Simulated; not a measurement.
# I4F16O8V2Hf2, a composed functional: a self-consistent calculation at fixed positions

Program: an electronic-structure code (development build), plane waves with its own PAW datasets. The cell is a stack of two films. It was generated, and needn't be a real material.

## Input

Lengths are in Å, energies in eV and positions fractional. Keys for the starting density, mixing and convergence are left out.

```yaml
crystal:
  lattice:
    - [5.554641, 0.044755, -0.051156]
    - [0.04566, 5.59618, 0.029991]
    - [-0.150142, 0.086278, 16.087099]
  atoms:
    - { symbol: I, position: [0.615108, 0.833251, 0.306781], spin: 0.0 }
    - { symbol: I, position: [0.718067, 0.636188, 0.078722], spin: 0.0 }
    - { symbol: I, position: [0.115209, 0.139255, 0.155016], spin: 0.0 }
    - { symbol: I, position: [0.228401, 0.334469, 0.389786], spin: 0.0 }
    - { symbol: F, position: [0.769731, 0.568746, 0.273267], spin: 0.0 }
    - { symbol: F, position: [0.540482, 0.914788, 0.025813], spin: 0.0 }
    - { symbol: F, position: [0.269689, 0.424582, 0.192962], spin: 0.0 }
    - { symbol: F, position: [0.041066, 0.067254, 0.419305], spin: 0.0 }
    - { symbol: O, position: [0.326884, 0.685769, 0.344985], spin: 0.0 }
    - { symbol: O, position: [0.928102, 0.791183, 0.108721], spin: 0.0 }
    - { symbol: O, position: [0.836382, 0.30324, 0.114193], spin: 0.0 }
    - { symbol: O, position: [0.447484, 0.19856, 0.348512], spin: 0.0 }
    - { symbol: O, position: [0.517575, 0.907125, 0.206368], spin: 0.0 }
    - { symbol: O, position: [0.78875, 0.580206, 0.43517], spin: 0.0 }
    - { symbol: O, position: [0.019699, 0.078742, 0.249832], spin: 0.0 }
    - { symbol: O, position: [0.286666, 0.393119, 0.026791], spin: 0.0 }
    - { symbol: F, position: [0.68715, 0.956502, 0.522518], spin: 0.0 }
    - { symbol: F, position: [0.184054, 0.437958, 0.775968], spin: 0.0 }
    - { symbol: F, position: [0.224801, 0.426701, 0.523952], spin: 0.0 }
    - { symbol: F, position: [0.694693, 0.93169, 0.780612], spin: 0.0 }
    - { symbol: F, position: [0.701657, 0.434002, 0.524213], spin: 0.0 }
    - { symbol: F, position: [0.192898, 0.943869, 0.772315], spin: 0.0 }
    - { symbol: F, position: [0.207611, 0.939715, 0.527092], spin: 0.0 }
    - { symbol: F, position: [0.714744, 0.442747, 0.772688], spin: 0.0 }
    - { symbol: F, position: [0.450566, 0.192193, 0.648225], spin: 0.0 }
    - { symbol: F, position: [0.954779, 0.689862, 0.897834], spin: 0.0 }
    - { symbol: F, position: [0.954792, 0.700158, 0.654309], spin: 0.0 }
    - { symbol: F, position: [0.4953, 0.184868, 0.901489], spin: 0.0 }
    - { symbol: V, position: [0.955463, 0.703939, 0.519663], spin: 2.0 }
    - { symbol: V, position: [0.452576, 0.182317, 0.77506], spin: 2.0 }
    - { symbol: Hf, position: [0.469552, 0.200965, 0.523283], spin: 0.0 }
    - { symbol: Hf, position: [0.959764, 0.672579, 0.783868], spin: 0.0 }
kpoints:
  mp_grid: { grid: [3, 3, 2], shift: [0.0, 0.0, 0.5] }
magnetization:
  spin_polarized: true
scf:
  occupations: { method: fermi_dirac }
hamiltonian:
  pseudopotentials: { kind: paw }
  xc: { exchange: { rpbe: 0.55, pbe: 0.45 }, correlation: pbesol }
basis:
  ecutwfc: 420
```

## Result

- Free energy: -84948.5460 eV per cell, -2654.6421 eV per atom (its zero depends on the PAW datasets)
- Energy extrapolated to zero smearing: -84948.4049 eV per cell
- Valence electrons: 306
- k-points at the start of the run: 9
- Spin: collinear

Electrons near each atom are the smooth valence density's integral over a sphere (radii in Å: I 1.40, F 0.96, O 0.95, V 1.40, Hf 1.40). The spheres may overlap, only waves up to 11 Å⁻¹ are summed, and the values aren't ionic charges. The spin moments are the program's own, from other spheres that don't overlap.

| Atom | Electrons | Spin moment, μB |
|---|---|---|
| I 1 | 16.03 | 0.00 |
| I 2 | 16.42 | -0.05 |
| I 3 | 16.06 | 0.00 |
| I 4 | 16.58 | 0.00 |
| F 5 | 6.80 | 0.00 |
| F 6 | 6.67 | -0.05 |
| F 7 | 6.72 | 0.00 |
| F 8 | 6.79 | 0.00 |
| O 9 | 5.68 | 0.01 |
| O 10 | 6.15 | -0.11 |
| O 11 | 5.75 | -0.05 |
| O 12 | 6.09 | 0.00 |
| O 13 | 5.78 | -0.01 |
| O 14 | 5.66 | -0.15 |
| O 15 | 5.90 | 0.00 |
| O 16 | 5.22 | -1.23 |
| F 17 | 6.88 | 0.00 |
| F 18 | 6.88 | 0.00 |
| F 19 | 6.92 | 0.00 |
| F 20 | 6.78 | 0.01 |
| F 21 | 6.89 | -0.02 |
| F 22 | 6.78 | 0.01 |
| F 23 | 6.80 | 0.01 |
| F 24 | 6.81 | 0.00 |
| F 25 | 6.77 | 0.00 |
| F 26 | 6.78 | 0.00 |
| F 27 | 6.74 | 0.01 |
| F 28 | 6.60 | -0.07 |
| V 29 | 12.72 | 1.36 |
| V 30 | 12.38 | 1.69 |
| Hf 31 | 25.33 | 0.00 |
| Hf 32 | 25.19 | 0.00 |

Long-wave Fourier components of the smooth valence density, as its integral over the cell times exp(-iG·r), in electrons:

| h k l | d, Å | Re | Im |
|---|---|---|---|
| 0 0 1 | 16.084 | -38.2 | -4.05 |
| 0 0 2 | 8.042 | -9.50 | 2.31 |
| 0 1 0 | 5.595 | -2.29 | -2.15 |
| 1 0 0 | 5.553 | -1.79 | 2.70 |
| 0 0 3 | 5.361 | -61.9 | -42.9 |
| 0 1 1 | 5.303 | -13.3 | 14.2 |
| 1 0 -1 | 5.280 | 19.8 | 7.11 |
| 0 1 -1 | 5.267 | 3.57 | 30.4 |
| 1 0 1 | 5.219 | 11.0 | 27.1 |
| 0 1 2 | 4.617 | -8.92 | -27.4 |
| 1 0 -2 | 4.610 | -29.6 | 3.77 |
| 0 1 -2 | 4.570 | 4.71 | -15.3 |
| 1 0 2 | 4.530 | -11.7 | -4.71 |
| 0 0 4 | 4.021 | 45.0 | -59.5 |

This state isn't known to be the ground state.
